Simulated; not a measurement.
# Nb3RhCr4N4, PBE: a self-consistent calculation at fixed positions

Program: an electronic-structure code (development build), plane waves with its own PAW datasets. The cell is a crystal's, with a point defect. It was generated, and needn't be a real material.

## Input

Lengths are in Å, energies in eV and positions fractional. Keys for the starting density, mixing and convergence are left out.

```yaml
crystal:
  lattice:
    - [4.20831, 0.024463, -0.135072]
    - [0.024463, 4.235246, 0.085192]
    - [-0.232111, 0.146395, 7.203029]
  atoms:
    - { symbol: Nb, position: [0.002678, 0.517317, 0.675036] }
    - { symbol: Rh, position: [0.496686, 0.999485, 0.673894] }
    - { symbol: Nb, position: [0.008632, 0.015019, 0.325855] }
    - { symbol: Nb, position: [0.501348, 0.489194, 0.326096] }
    - { symbol: Cr, position: [0.002638, 0.999734, 0.922987] }
    - { symbol: Cr, position: [0.490691, 0.496578, 0.91355] }
    - { symbol: Cr, position: [0.997472, 0.500169, 0.096847] }
    - { symbol: Cr, position: [0.495992, 0.999475, 0.095848] }
    - { symbol: "N", position: [0.004392, 0.004867, 0.618053] }
    - { symbol: "N", position: [0.501959, 0.502893, 0.631463] }
    - { symbol: "N", position: [0.989906, 0.500712, 0.370682] }
    - { symbol: "N", position: [0.502921, 0.007307, 0.374015] }
kpoints:
  mp_grid: { grid: [4, 4, 3], shift: [0.5, 0.0, 0.0] }
magnetization:
  spin_polarized: false
scf:
  occupations: { method: fermi_dirac }
  lower_state_search: "off"
hamiltonian:
  pseudopotentials: { kind: paw }
  xc: pbe
basis:
  ecutwfc: 420
```

## Result

- Free energy: -35111.4456 eV per cell, -2925.9538 eV per atom (its zero depends on the PAW datasets)
- Energy extrapolated to zero smearing: -35111.3597 eV per cell
- Valence electrons: 132
- k-points at the start of the run: 24
- Spin: not polarised

Electrons near each atom are the smooth valence density's integral over a sphere (radii in Å: Nb 1.40, Rh 1.40, Cr 1.40, N 1.02). The spheres may overlap, only waves up to 11 Å⁻¹ are summed, and the values aren't ionic charges.

| Atom | Electrons |
|---|---|
| Nb 1 | 11.83 |
| Rh 2 | 16.68 |
| Nb 3 | 12.03 |
| Nb 4 | 11.99 |
| Cr 5 | 13.82 |
| Cr 6 | 13.92 |
| Cr 7 | 14.14 |
| Cr 8 | 14.10 |
| N 9 | 5.07 |
| N 10 | 5.08 |
| N 11 | 5.21 |
| N 12 | 5.17 |

Long-wave Fourier components of the smooth valence density, as its integral over the cell times exp(-iG·r), in electrons:

| h k l | d, Å | Re | Im |
|---|---|---|---|
| 0 0 1 | 7.187 | 8.04 | 1.52 |
| 0 1 0 | 4.232 | 4.15 | -0.86 |
| 1 0 0 | 4.202 | -4.14 | -1.54 |
| 1 0 -1 | 3.734 | 1.44 | 3.88 |
| 0 1 1 | 3.714 | -3.91 | 3.18 |
| 0 0 2 | 3.594 | -3.04 | -5.00 |
| 0 1 -1 | 3.583 | 0.09 | -2.77 |
| 1 0 1 | 3.529 | 2.68 | -5.04 |
| 1 1 0 | 3.002 | -4.00 | -0.07 |
| 1 -1 0 | 2.962 | -3.91 | -1.50 |
| 1 0 -2 | 2.822 | 3.21 | -2.60 |
| 1 -1 -1 | 2.813 | 2.53 | -1.83 |
| 0 1 2 | 2.796 | 1.24 | -3.65 |
| 1 1 -1 | 2.787 | 3.77 | -2.06 |

This state isn't known to be the ground state.
